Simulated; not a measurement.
# Cm2O4, PBE +U: a self-consistent calculation at fixed positions

Program: an electronic-structure code (development build), plane waves with its own PAW datasets. The cell is a known structure type with other elements put in, at an estimated volume. It was generated, and needn't be a real material.

## Input

Lengths are in Å, energies in eV and positions fractional. Keys for the starting density, mixing and convergence are left out.

```yaml
crystal:
  lattice:
    - [2.64416808, 2.64416808, 0.0]
    - [-2.64416808, 2.64416808, 0.0]
    - [0.0, 0.0, 5.28833616]
  atoms:
    - { symbol: Cm, position: [0.0, 0.0, 0.0], spin: 6.0 }
    - { symbol: Cm, position: [0.5, 0.5, 0.5], spin: -6.0 }
    - { symbol: O, position: [0.5, 0.0, 0.25] }
    - { symbol: O, position: [0.0, 0.5, 0.75] }
    - { symbol: O, position: [0.5, 0.0, 0.75] }
    - { symbol: O, position: [0.0, 0.5, 0.25] }
kpoints:
  mp_grid: { grid: [5, 5, 4], shift: [0.5, 0.5, 0.0] }
magnetization:
  spin_polarized: true
scf:
  occupations: { method: fermi_dirac, width: 0.0213 }
hamiltonian:
  pseudopotentials: { kind: paw }
  xc: pbe
  hubbard:
    projectors: all-electron-ortho-atomic
    sites: [{ species: Cm, l: f, u_eff: 7.36 }]
basis:
  ecutwfc: 420
```

## Result

- Free energy: -34661.1367 eV per cell, -5776.8561 eV per atom (its zero depends on the PAW datasets)
- Energy extrapolated to zero smearing: -34661.1336 eV per cell
- Valence electrons: 60
- k-points at the start of the run: 18
- Spin: collinear
- Total spin moment of the cell: about -12.0 μB

Electrons near each atom are the smooth valence density's integral over a sphere (radii in Å: Cm 1.40, O 0.95). The spheres may overlap, only waves up to 11 Å⁻¹ are summed, and the values aren't ionic charges. The spin moments are the program's own, from other spheres that don't overlap.

| Atom | Electrons | Spin moment, μB |
|---|---|---|
| Cm 1 | 15.66 | -6.18 |
| Cm 2 | 15.66 | -6.18 |
| O 3 | 5.72 | 0.38 |
| O 4 | 5.72 | 0.38 |
| O 5 | 5.72 | 0.38 |
| O 6 | 5.72 | 0.38 |

Long-wave Fourier components of the smooth valence density, as its integral over the cell times exp(-iG·r), in electrons:

| h k l | d, Å | Re | Im |
|---|---|---|---|
| 0 1 1 | 3.053 | 19.6 | 0.00 |
| 0 1 -1 | 3.053 | 19.6 | 0.00 |
| 1 0 1 | 3.053 | 19.6 | 0.00 |
| 1 0 -1 | 3.053 | 19.6 | 0.00 |
| 0 0 2 | 2.644 | 0.13 | 0.00 |
| 1 1 0 | 2.644 | 0.14 | 0.00 |
| 1 -1 0 | 2.644 | 0.14 | 0.00 |
| 0 2 0 | 1.870 | 20.5 | 0.00 |
| 1 1 2 | 1.870 | 20.5 | 0.00 |
| 1 1 -2 | 1.870 | 20.5 | 0.00 |
| 1 -1 2 | 1.870 | 20.5 | 0.00 |
| 1 -1 -2 | 1.870 | 20.5 | 0.00 |
| 2 0 0 | 1.870 | 20.5 | 0.00 |
| 0 1 3 | 1.595 | 6.45 | 0.00 |

This state isn't known to be the ground state. An open f shell has many self-consistent states, and a run often ends in a higher one.
